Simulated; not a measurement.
# SN2Be2, PBE0: a self-consistent calculation at fixed positions

Program: an electronic-structure code (development build), plane waves with its own PAW datasets. The cell is a known structure type with other elements put in, then strained and with its atoms displaced. It was generated, and needn't be a real material.

## Input

Lengths are in Å, energies in eV and positions fractional. Keys for the starting density, mixing and convergence are left out.

```yaml
crystal:
  lattice:
    - [1.596952, 2.721619, 0.044424]
    - [-1.527924, 2.681766, 0.009655]
    - [0.05986, 0.053754, 5.263524]
  atoms:
    - { symbol: S, position: [0.992197, 0.005553, 0.999246] }
    - { symbol: "N", position: [0.331611, 0.344779, 0.274732] }
    - { symbol: "N", position: [0.665683, 0.678102, 0.7274] }
    - { symbol: Be, position: [0.336193, 0.3263, 0.626636] }
    - { symbol: Be, position: [0.680801, 0.668966, 0.374329] }
kpoints:
  mp_grid: { grid: [4, 5, 2], shift: [0, 0, 0] }
magnetization:
  spin_polarized: false
scf:
  occupations: { method: fermi_dirac }
hamiltonian:
  pseudopotentials: { kind: paw }
  xc: pbe0
basis:
  ecutwfc: 420
```

## Result

The hybrid ran on the mesh above. Its free energy and density were then corrected to a 7×7×4 mesh, by adding the change that a PBE run showed between the two meshes.

- Free energy: -1851.8596 eV per cell, -370.3719 eV per atom (its zero depends on the PAW datasets)
- Valence electrons: 20
- k-points at the start of the run: 22
- Spin: not polarised

Electrons near each atom are the smooth valence density's integral over a sphere (radii in Å: S 1.32, N 1.02, Be 1.31). The spheres may overlap, only waves up to 11 Å⁻¹ are summed, and the values aren't ionic charges.

| Atom | Electrons |
|---|---|
| S 1 | 5.09 |
| N 2 | 4.85 |
| N 3 | 4.85 |
| Be 4 | 2.80 |
| Be 5 | 2.79 |

Long-wave Fourier components of the smooth valence density, as its integral over the cell times exp(-iG·r), in electrons:

| h k l | d, Å | Re | Im |
|---|---|---|---|
| 0 0 1 | 5.262 | 1.33 | 0.03 |
| 1 0 0 | 2.734 | -1.45 | 0.09 |
| 1 1 0 | 2.701 | -1.61 | 0.24 |
| 0 1 0 | 2.675 | -1.47 | 0.15 |
| 0 0 2 | 2.631 | -3.67 | 0.09 |
| 1 0 1 | 2.456 | -2.21 | 0.04 |
| 1 1 1 | 2.422 | 6.50 | -0.33 |
| 1 0 -1 | 2.397 | 6.56 | 0.16 |
| 0 1 -1 | 2.393 | 6.39 | -0.40 |
| 1 1 -1 | 2.384 | -2.29 | 0.23 |
| 0 1 1 | 2.376 | -2.26 | 0.29 |
| 1 0 2 | 1.924 | 3.38 | 0.04 |
| 1 1 2 | 1.903 | 1.45 | -0.03 |
| 0 1 -2 | 1.884 | 1.40 | -0.06 |

This state isn't known to be the ground state.
